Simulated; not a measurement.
# LuO6RuBa2, PBEsol: a self-consistent calculation at fixed positions

Program: an electronic-structure code (development build), plane waves with its own PAW datasets. The cell is strained, with displaced atoms. It was generated, and needn't be a real material.

## Input

Lengths are in Å, energies in eV and positions fractional. Keys for the starting density, mixing and convergence are left out.

```yaml
crystal:
  lattice:
    - [0.02638, 4.120361, 4.125044]
    - [4.093583, 0.036797, 4.114627]
    - [4.103521, 4.119882, 0.026858]
  atoms:
    - { symbol: Lu, position: [0.990198, 0.031634, 0.99418] }
    - { symbol: O, position: [0.761411, 0.231092, 0.268656] }
    - { symbol: O, position: [0.247003, 0.756125, 0.256566] }
    - { symbol: O, position: [0.241554, 0.735755, 0.742056] }
    - { symbol: O, position: [0.757505, 0.245494, 0.734284] }
    - { symbol: O, position: [0.241784, 0.267742, 0.753512] }
    - { symbol: O, position: [0.700355, 0.752613, 0.290744] }
    - { symbol: Ru, position: [0.495189, 0.523384, 0.475387] }
    - { symbol: Ba, position: [0.246297, 0.233696, 0.256302] }
    - { symbol: Ba, position: [0.733862, 0.727715, 0.746873] }
kpoints:
  mp_grid: { grid: [4, 4, 4], shift: [0.0, 0.0, 0.0] }
magnetization:
  spin_polarized: false
scf:
  occupations: { method: cold, width: 0.0133 }
  lower_state_search: "off"
hamiltonian:
  pseudopotentials: { kind: paw }
  xc: pbesol
basis:
  ecutwfc: 420
```

## Result

- Free energy: -35526.7186 eV per cell, -3552.6719 eV per atom (its zero depends on the PAW datasets)
- Energy extrapolated to zero smearing: -35526.7185 eV per cell
- Valence electrons: 97
- k-points at the start of the run: 36
- Spin: not polarised

Electrons near each atom are the smooth valence density's integral over a sphere (radii in Å: Lu 1.40, O 0.95, Ru 1.40, Ba 1.40). The spheres may overlap, only waves up to 11 Å⁻¹ are summed, and the values aren't ionic charges.

| Atom | Electrons |
|---|---|
| Lu 1 | 23.80 |
| O 2 | 5.71 |
| O 3 | 5.69 |
| O 4 | 5.64 |
| O 5 | 5.66 |
| O 6 | 5.69 |
| O 7 | 5.73 |
| Ru 8 | 15.88 |
| Ba 9 | 7.41 |
| Ba 10 | 7.41 |

Long-wave Fourier components of the smooth valence density, as its integral over the cell times exp(-iG·r), in electrons:

| h k l | d, Å | Re | Im |
|---|---|---|---|
| 1 1 1 | 4.766 | 6.53 | -2.50 |
| 1 0 0 | 4.726 | 7.56 | 0.59 |
| 0 0 1 | 4.725 | 5.26 | -0.85 |
| 0 1 0 | 4.710 | 7.92 | -2.40 |
| 1 1 0 | 4.106 | 31.5 | -6.50 |
| 1 0 1 | 4.101 | 30.9 | 3.40 |
| 0 1 1 | 4.085 | 30.8 | -6.91 |
| 2 1 1 | 2.915 | 23.6 | 0.57 |
| 1 1 2 | 2.907 | 23.5 | -0.26 |
| 1 2 1 | 2.902 | 22.8 | -4.81 |
| 1 0 -1 | 2.890 | 24.1 | -3.54 |
| 0 1 -1 | 2.889 | 22.7 | -4.98 |
| 1 -1 0 | 2.882 | 22.6 | 8.78 |
| 2 1 2 | 2.486 | 5.13 | -2.01 |

This state isn't known to be the ground state.
